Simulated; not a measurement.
# OsO3, a composed functional: a self-consistent calculation at fixed positions

Program: an electronic-structure code (development build), plane waves with its own PAW datasets. The system is an isolated atom, molecule or cluster in a periodic box.

## Input

Lengths are in Å, energies in eV and positions fractional. Keys for the starting density, mixing and convergence are left out.

```yaml
crystal:
  lattice:
    - [14.251081, 0.0, 0.0]
    - [0.0, 14.251081, 0.0]
    - [0.0, 0.0, 14.251081]
  atoms:
    - { symbol: Os, position: [0.5, 0.5, 0.5], spin: 2 }
    - { symbol: O, position: [0.619165109, 0.5, 0.54895503] }
    - { symbol: O, position: [0.440417446, 0.603200011, 0.54895503] }
    - { symbol: O, position: [0.440417446, 0.396799989, 0.54895503] }
kpoints:
  mp_grid: { grid: [1, 1, 1], shift: [0.0, 0.0, 0.0] }
magnetization:
  spin_polarized: true
scf:
  occupations: { method: gaussian, width: 0.0137 }
hamiltonian:
  pseudopotentials: { kind: paw }
  xc: { exchange: rpbe, correlation: lyp }
basis:
  ecutwfc: 420
```

## Result

- Free energy: -13088.4990 eV per cell, -3272.1247 eV per atom (its zero depends on the PAW datasets)
- Energy extrapolated to zero smearing: -13088.4990 eV per cell
- Valence electrons: 34
- k-points at the start of the run: 1
- Spin: collinear, with every site's spin moment under 0.01 μB

Electrons near each atom are the smooth valence density's integral over a sphere (radii in Å: Os 1.40, O 0.95). The spheres may overlap, only waves up to 11 Å⁻¹ are summed, and the values aren't ionic charges.

| Atom | Electrons |
|---|---|
| Os 1 | 15.18 |
| O 2 | 5.47 |
| O 3 | 5.47 |
| O 4 | 5.47 |

Long-wave Fourier components of the smooth valence density, as its integral over the cell times exp(-iG·r), in electrons:

| h k l | d, Å | Re | Im |
|---|---|---|---|
| 0 0 1 | 14.251 | -32.4 | 5.52 |
| 0 1 0 | 14.251 | -30.8 | 0.00 |
| 1 0 0 | 14.251 | -30.8 | -0.31 |
| 0 1 1 | 10.077 | 29.3 | -4.68 |
| 0 1 -1 | 10.077 | 29.3 | 4.68 |
| 1 0 1 | 10.077 | 29.4 | -4.39 |
| 1 0 -1 | 10.077 | 29.2 | 4.97 |
| 1 1 0 | 10.077 | 27.8 | -0.59 |
| 1 -1 0 | 10.077 | 27.8 | -0.59 |
| 1 1 1 | 8.228 | -26.4 | 4.48 |
| 1 1 -1 | 8.228 | -26.7 | -3.38 |
| 1 -1 1 | 8.228 | -26.4 | 4.48 |
| 1 -1 -1 | 8.228 | -26.7 | -3.38 |
| 0 0 2 | 7.125 | 27.9 | -10.0 |

This state isn't known to be the ground state.
